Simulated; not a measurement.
# P2Te8Ge2, PBE: a self-consistent calculation at fixed positions

Program: an electronic-structure code (development build), plane waves with its own PAW datasets. The cell is a crystal's, with a point defect. It was generated, and needn't be a real material.

## Input

Lengths are in Å, energies in eV and positions fractional. Keys for the starting density, mixing and convergence are left out.

```yaml
crystal:
  lattice:
    - [3.96278, 0.069967, -0.040243]
    - [1.84135, -7.599808, -0.186994]
    - [0.111198, -0.230374, -11.336137]
  atoms:
    - { symbol: P, position: [0.415365, 0.306876, 0.261549] }
    - { symbol: Te, position: [0.651882, 0.685395, 0.746586] }
    - { symbol: Ge, position: [0.291089, 0.589735, 0.033654] }
    - { symbol: Ge, position: [0.769223, 0.45859, 0.500872] }
    - { symbol: Te, position: [0.9991, 0.004087, 0.255767] }
    - { symbol: P, position: [0.014315, 0.959826, 0.748239] }
    - { symbol: Te, position: [0.869411, 0.206634, 0.054585] }
    - { symbol: Te, position: [0.072923, 0.853693, 0.525172] }
    - { symbol: Te, position: [0.705162, 0.527648, 0.313333] }
    - { symbol: Te, position: [0.397982, 0.434952, 0.813163] }
    - { symbol: Te, position: [0.45373, 0.227247, 0.492865] }
    - { symbol: Te, position: [0.497367, 0.80964, 0.987166] }
kpoints:
  mp_grid: { grid: [5, 3, 2], shift: [0.5, 0.5, 0.0] }
magnetization:
  spin_polarized: false
scf:
  occupations: { method: fermi_dirac }
  lower_state_search: "off"
hamiltonian:
  pseudopotentials: { kind: paw }
  xc: pbe
basis:
  ecutwfc: 420
```

## Result

- Free energy: -65932.0176 eV per cell, -5494.3348 eV per atom (its zero depends on the PAW datasets)
- Energy extrapolated to zero smearing: -65931.9200 eV per cell
- Valence electrons: 166
- k-points at the start of the run: 16
- Spin: not polarised

Electrons near each atom are the smooth valence density's integral over a sphere (radii in Å: P 1.39, Te 1.40, Ge 1.40). The spheres may overlap, only waves up to 11 Å⁻¹ are summed, and the values aren't ionic charges.

| Atom | Electrons |
|---|---|
| P 1 | 4.36 |
| Te 2 | 14.11 |
| Ge 3 | 13.19 |
| Ge 4 | 13.32 |
| Te 5 | 14.01 |
| P 6 | 4.07 |
| Te 7 | 14.00 |
| Te 8 | 13.98 |
| Te 9 | 14.45 |
| Te 10 | 14.22 |
| Te 11 | 14.14 |
| Te 12 | 14.43 |

Long-wave Fourier components of the smooth valence density, as its integral over the cell times exp(-iG·r), in electrons:

| h k l | d, Å | Re | Im |
|---|---|---|---|
| 0 0 1 | 11.326 | -2.29 | -4.91 |
| 0 1 0 | 7.626 | -19.6 | 7.03 |
| 0 1 1 | 6.455 | -16.9 | -0.87 |
| 0 1 -1 | 6.204 | 16.8 | 20.5 |
| 0 0 2 | 5.663 | 20.4 | 5.39 |
| 0 1 2 | 4.643 | 3.01 | -20.2 |
| 0 1 -2 | 4.457 | 2.40 | 10.2 |
| 1 0 0 | 3.868 | -12.8 | 11.8 |
| 0 2 0 | 3.813 | 4.67 | 3.70 |
| 1 1 0 | 3.799 | 34.7 | -12.0 |
| 0 0 3 | 3.776 | -3.93 | -9.58 |
| 1 0 1 | 3.671 | -2.35 | -30.9 |
| 0 2 1 | 3.661 | -18.8 | -30.7 |
| 1 0 -1 | 3.649 | -16.4 | 6.45 |

This state isn't known to be the ground state.
